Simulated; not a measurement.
# BaTmS2, r2SCAN: a self-consistent calculation at fixed positions

Program: an electronic-structure code (development build), plane waves with its own PAW datasets. The cell is a known structure type with other elements put in, at an estimated volume. It was generated, and needn't be a real material.

## Input

Lengths are in Å, energies in eV and positions fractional. Keys for the starting density, mixing and convergence are left out.

```yaml
crystal:
  lattice:
    - [2.009155, 3.479956, 0.0]
    - [-2.009155, 3.479956, 0.0]
    - [0.0, -2.31997, 7.357619]
  atoms:
    - { symbol: Ba, position: [0.0, 0.0, 0.0] }
    - { symbol: Tm, position: [0.5, 0.5, 0.5] }
    - { symbol: S, position: [0.23376, 0.23376, 0.70128] }
    - { symbol: S, position: [0.76624, 0.76624, 0.29872] }
kpoints:
  mp_grid: { grid: [5, 5, 3], shift: [0.5, 0.5, 0.0] }
magnetization:
  spin_polarized: false
scf:
  occupations: { method: fermi_dirac }
  lower_state_search: standard
hamiltonian:
  pseudopotentials: { kind: paw }
  xc: r2scan
basis:
  ecutwfc: 500
```

## Result

- Free energy: -20707.4710 eV per cell, -5176.8677 eV per atom (its zero depends on the PAW datasets)
- Energy extrapolated to zero smearing: -20707.3111 eV per cell
- Valence electrons: 45
- k-points at the start of the run: 24
- Spin: not polarised

Electrons near each atom are the smooth valence density's integral over a sphere (radii in Å: Ba 1.40, Tm 1.40, S 1.32). The spheres may overlap, only waves up to 11 Å⁻¹ are summed, and the values aren't ionic charges.

| Atom | Electrons |
|---|---|
| Ba 1 | 7.41 |
| Tm 2 | 20.89 |
| S 3 | 5.44 |
| S 4 | 5.44 |

Long-wave Fourier components of the smooth valence density, as its integral over the cell times exp(-iG·r), in electrons:

| h k l | d, Å | Re | Im |
|---|---|---|---|
| 0 0 1 | 7.358 | -16.4 | 0.00 |
| 0 0 2 | 3.679 | 16.1 | 0.00 |
| 1 1 -1 | 3.438 | -12.0 | 0.00 |
| 0 1 0 | 3.438 | -12.0 | 0.00 |
| 1 0 0 | 3.438 | -12.0 | 0.00 |
| 1 1 0 | 3.319 | 14.5 | 0.00 |
| 0 1 -1 | 3.319 | 14.5 | 0.00 |
| 1 0 -1 | 3.319 | 14.5 | 0.00 |
| 1 1 -2 | 2.943 | 23.8 | 0.00 |
| 0 1 1 | 2.943 | 23.8 | 0.00 |
| 1 0 1 | 2.943 | 23.8 | 0.00 |
| 1 1 1 | 2.733 | -9.98 | 0.00 |
| 0 1 -2 | 2.733 | -9.98 | 0.00 |
| 1 0 -2 | 2.733 | -9.98 | 0.00 |

This state isn't known to be the ground state.
